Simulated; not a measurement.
# TmHf3, RPBE: a self-consistent calculation at fixed positions

Program: an electronic-structure code (development build), plane waves with its own PAW datasets. The cell is a known structure type with other elements put in, at an estimated volume. It was generated, and needn't be a real material.

## Input

Lengths are in Å, energies in eV and positions fractional. Keys for the starting density, mixing and convergence are left out.

```yaml
crystal:
  lattice:
    - [4.400761, 0.0, 0.0]
    - [0.0, 4.400761, 0.0]
    - [0.0, 0.0, 4.400761]
  atoms:
    - { symbol: Tm, position: [0.0, 0.0, 0.0] }
    - { symbol: Hf, position: [0.0, 0.5, 0.5] }
    - { symbol: Hf, position: [0.5, 0.0, 0.5] }
    - { symbol: Hf, position: [0.5, 0.5, 0.0] }
kpoints:
  mp_grid: { grid: [4, 4, 4], shift: [0.5, 0.5, 0.5] }
magnetization:
  spin_polarized: false
scf:
  occupations: { method: fermi_dirac }
  lower_state_search: "off"
hamiltonian:
  pseudopotentials: { kind: paw }
  xc: rpbe
basis:
  ecutwfc: 420
```

## Result

- Free energy: -60123.5289 eV per cell, -15030.8822 eV per atom (its zero depends on the PAW datasets)
- Energy extrapolated to zero smearing: -60123.3921 eV per cell
- Valence electrons: 101
- k-points at the start of the run: 4
- Spin: not polarised

Electrons near each atom are the smooth valence density's integral over a sphere (radii in Å: Tm 1.40, Hf 1.40). The spheres may overlap, only waves up to 11 Å⁻¹ are summed, and the values aren't ionic charges.

| Atom | Electrons |
|---|---|
| Tm 1 | 21.24 |
| Hf 2 | 24.16 |
| Hf 3 | 24.16 |
| Hf 4 | 24.16 |

Long-wave Fourier components of the smooth valence density, as its integral over the cell times exp(-iG·r), in electrons:

| h k l | d, Å | Re | Im |
|---|---|---|---|
| 0 0 1 | 4.401 | -2.32 | 0.00 |
| 0 1 0 | 4.401 | -2.32 | 0.00 |
| 1 0 0 | 4.401 | -2.32 | 0.00 |
| 0 1 1 | 3.112 | -1.67 | 0.00 |
| 0 1 -1 | 3.112 | -1.67 | 0.00 |
| 1 0 1 | 3.112 | -1.67 | 0.00 |
| 1 0 -1 | 3.112 | -1.67 | 0.00 |
| 1 1 0 | 3.112 | -1.67 | 0.00 |
| 1 -1 0 | 3.112 | -1.67 | 0.00 |
| 1 1 1 | 2.541 | 60.1 | 0.00 |
| 1 1 -1 | 2.541 | 60.1 | 0.00 |
| 1 -1 1 | 2.541 | 60.1 | 0.00 |
| 1 -1 -1 | 2.541 | 60.1 | 0.00 |
| 0 0 2 | 2.200 | 53.1 | 0.00 |

This state isn't known to be the ground state.
